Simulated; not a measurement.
# Pd4Lu4Pb2, r2SCAN: a self-consistent calculation at fixed positions

Program: an electronic-structure code (development build), plane waves with its own PAW datasets. The cell matches entry 1532880 of the Crystallography Open Database, at 0.979 times its volume per atom.

## Input

Lengths are in Å, energies in eV and positions fractional. Keys for the starting density, mixing and convergence are left out.

```yaml
crystal:
  lattice:
    - [7.63838683, 0.0, 0.0]
    - [0.0, 7.63838683, 0.0]
    - [0.0, 0.0, 3.53462801]
  atoms:
    - { symbol: Pd, position: [0.3717, 0.8717, 0.0] }
    - { symbol: Pd, position: [0.1283, 0.3717, 0.0] }
    - { symbol: Pd, position: [0.6283, 0.1283, 0.0] }
    - { symbol: Pd, position: [0.8717, 0.6283, 0.0] }
    - { symbol: Lu, position: [0.1684, 0.6684, 0.5] }
    - { symbol: Lu, position: [0.3316, 0.1684, 0.5] }
    - { symbol: Lu, position: [0.8316, 0.3316, 0.5] }
    - { symbol: Lu, position: [0.6684, 0.8316, 0.5] }
    - { symbol: Pb, position: [0.0, 0.0, 0.0] }
    - { symbol: Pb, position: [0.5, 0.5, 0.0] }
kpoints:
  mp_grid: { grid: [3, 3, 5], shift: [0.5, 0.5, 0.5] }
magnetization:
  spin_polarized: false
scf:
  occupations: { method: fermi_dirac, width: 0.0782 }
  lower_state_search: "off"
hamiltonian:
  pseudopotentials: { kind: paw }
  xc: r2scan
basis:
  ecutwfc: 500
```

## Result

- Free energy: -110768.4008 eV per cell, -11076.8401 eV per atom (its zero depends on the PAW datasets)
- Energy extrapolated to zero smearing: -110768.3551 eV per cell
- Valence electrons: 200
- k-points at the start of the run: 9
- Spin: not polarised

Electrons near each atom are the smooth valence density's integral over a sphere (radii in Å: Pd 1.40, Lu 1.40, Pb 1.40). The spheres may overlap, only waves up to 11 Å⁻¹ are summed, and the values aren't ionic charges.

| Atom | Electrons |
|---|---|
| Pd 1 | 17.48 |
| Pd 2 | 17.48 |
| Pd 3 | 17.48 |
| Pd 4 | 17.48 |
| Lu 5 | 22.91 |
| Lu 6 | 22.91 |
| Lu 7 | 22.91 |
| Lu 8 | 22.91 |
| Pb 9 | 12.17 |
| Pb 10 | 12.17 |

Long-wave Fourier components of the smooth valence density, as its integral over the cell times exp(-iG·r), in electrons:

| h k l | d, Å | Re | Im |
|---|---|---|---|
| 1 1 0 | 5.401 | -28.4 | 0.00 |
| 1 -1 0 | 5.401 | -28.4 | 0.00 |
| 0 2 0 | 3.819 | -23.8 | 0.00 |
| 2 0 0 | 3.819 | -23.8 | 0.00 |
| 0 0 1 | 3.535 | -4.76 | 0.00 |
| 1 2 0 | 3.416 | -17.8 | 0.00 |
| 1 -2 0 | 3.416 | 17.8 | 0.00 |
| 2 1 0 | 3.416 | 17.8 | 0.00 |
| 2 -1 0 | 3.416 | -17.8 | 0.00 |
| 1 1 1 | 2.958 | 9.04 | 0.00 |
| 1 1 -1 | 2.958 | 9.04 | 0.00 |
| 1 -1 1 | 2.958 | 9.04 | 0.00 |
| 1 -1 -1 | 2.958 | 9.04 | 0.00 |
| 2 2 0 | 2.701 | 30.8 | 0.00 |

This state isn't known to be the ground state.
